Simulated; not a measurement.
# Pr2Te2, PBE +U: a self-consistent calculation at fixed positions

Program: an electronic-structure code (development build), plane waves with its own PAW datasets. The cell matches entry 1538170 of the Crystallography Open Database, at 0.961 times its volume per atom.

## Input

Lengths are in Å, energies in eV and positions fractional. Keys for the starting density, mixing and convergence are left out.

```yaml
crystal:
  lattice:
    - [3.11645221, 6.23290442, 3.11645221]
    - [3.11645221, 0.0, 3.11645221]
    - [-3.11645221, 0.0, 3.11645221]
  atoms:
    - { symbol: Pr, position: [0.0, 0.0, 0.0], spin: 2.0 }
    - { symbol: Pr, position: [0.5, 0.0, 0.5], spin: -2.0 }
    - { symbol: Te, position: [0.0, 0.5, 0.5] }
    - { symbol: Te, position: [0.5, 0.5, 0.0] }
kpoints:
  mp_grid: { grid: [3, 5, 4], shift: [0.0, 0.0, 0.5] }
magnetization:
  spin_polarized: true
scf:
  occupations: { method: methfessel_paxton, width: 0.0878 }
hamiltonian:
  pseudopotentials: { kind: paw }
  xc: pbe
  hubbard:
    projectors: all-electron-ortho-atomic
    sites: [{ species: Pr, l: f, u_eff: 4.72 }]
basis:
  ecutwfc: 420
```

## Result

- Free energy: -27833.4924 eV per cell, -6958.3731 eV per atom (its zero depends on the PAW datasets)
- Energy extrapolated to zero smearing: -27833.4922 eV per cell
- Valence electrons: 58
- k-points at the start of the run: 30 (the crystal's symmetry wasn't imposed)
- Spin: collinear
- Total spin moment of the cell: about 0.0 μB

Electrons near each atom are the smooth valence density's integral over a sphere (radii in Å: Pr 1.40, Te 1.40). The spheres may overlap, only waves up to 11 Å⁻¹ are summed, and the values aren't ionic charges. The spin moments are the program's own, from other spheres that don't overlap.

| Atom | Electrons | Spin moment, μB |
|---|---|---|
| Pr 1 | 10.43 | 2.06 |
| Pr 2 | 10.43 | -2.06 |
| Te 3 | 14.32 | 0.00 |
| Te 4 | 14.32 | 0.00 |

Long-wave Fourier components of the smooth valence density, as its integral over the cell times exp(-iG·r), in electrons:

| h k l | d, Å | Re | Im |
|---|---|---|---|
| 1 0 1 | 3.599 | -7.79 | 0.00 |
| 0 1 0 | 3.599 | -7.80 | 0.00 |
| 1 0 -1 | 3.599 | -7.79 | 0.00 |
| 2 1 0 | 3.599 | -7.78 | 0.00 |
| 1 1 1 | 3.116 | 31.1 | 0.00 |
| 2 0 0 | 3.116 | 31.1 | 0.00 |
| 1 1 -1 | 3.116 | 31.1 | 0.00 |
| 0 0 2 | 2.204 | 19.8 | 0.00 |
| 1 -1 1 | 2.204 | 19.8 | 0.00 |
| 1 -1 -1 | 2.204 | 19.8 | 0.00 |
| 2 2 0 | 2.204 | 19.8 | 0.00 |
| 3 1 1 | 2.204 | 19.9 | 0.00 |
| 3 1 -1 | 2.204 | 19.8 | 0.00 |
| 0 1 2 | 1.879 | -6.92 | 0.00 |

This state isn't known to be the ground state. An open f shell has many self-consistent states, and a run often ends in a higher one.
